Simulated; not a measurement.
# NbN, PBE +U: a self-consistent calculation at fixed positions

Program: an electronic-structure code (development build), plane waves with its own PAW datasets. The cell is a known structure type with other elements put in, at an estimated volume. It was generated, and needn't be a real material.

## Input

Lengths are in Å, energies in eV and positions fractional. Keys for the starting density, mixing and convergence are left out.

```yaml
crystal:
  lattice:
    - [0.0, 2.33738304, 2.33738304]
    - [2.33738304, 0.0, 2.33738304]
    - [2.33738304, 2.33738304, 0.0]
  atoms:
    - { symbol: Nb, position: [0.0, 0.0, 0.0], spin: 2.0 }
    - { symbol: "N", position: [0.25, 0.25, 0.25] }
kpoints:
  mp_grid: { grid: [7, 7, 7], shift: [0.0, 0.0, 0.0] }
magnetization:
  spin_polarized: true
scf:
  occupations: { method: fermi_dirac }
hamiltonian:
  pseudopotentials: { kind: paw }
  xc: pbe
  hubbard:
    projectors: all-electron-ortho-atomic
    sites: [{ species: Nb, l: d, u_eff: 1.5 }]
basis:
  ecutwfc: 420
```

## Result

- Free energy: -4935.9111 eV per cell, -2467.9556 eV per atom (its zero depends on the PAW datasets)
- Energy extrapolated to zero smearing: -4935.8922 eV per cell
- Valence electrons: 18
- k-points at the start of the run: 20
- Spin: collinear, with every site's spin moment under 0.01 μB

Electrons near each atom are the smooth valence density's integral over a sphere (radii in Å: Nb 1.40, N 1.02). The spheres may overlap, only waves up to 11 Å⁻¹ are summed, and the values aren't ionic charges.

| Atom | Electrons |
|---|---|
| Nb 1 | 11.90 |
| N 2 | 5.19 |

Eigenvalues of the Hubbard occupation matrices (spin up; spin down):

- Nb 1 4d: 0.33 0.33 0.44 0.44 0.44; 0.33 0.33 0.44 0.44 0.44

Long-wave Fourier components of the smooth valence density, as its integral over the cell times exp(-iG·r), in electrons:

| h k l | d, Å | Re | Im |
|---|---|---|---|
| 0 0 1 | 2.699 | 5.99 | -3.11 |
| 0 1 0 | 2.699 | 5.99 | -3.11 |
| 1 0 0 | 2.699 | 5.99 | -3.11 |
| 1 1 1 | 2.699 | 5.99 | 3.11 |
| 0 1 1 | 2.337 | 2.18 | 0.00 |
| 1 0 1 | 2.337 | 2.18 | 0.00 |
| 1 1 0 | 2.337 | 2.18 | 0.00 |
| 0 1 -1 | 1.653 | 3.83 | 0.00 |
| 1 0 -1 | 1.653 | 3.83 | 0.00 |
| 1 1 2 | 1.653 | 3.83 | 0.00 |
| 1 -1 0 | 1.653 | 3.83 | 0.00 |
| 1 2 1 | 1.653 | 3.83 | 0.00 |
| 2 1 1 | 1.653 | 3.83 | 0.00 |
| 0 1 2 | 1.409 | 1.42 | 0.83 |

This state isn't known to be the ground state.
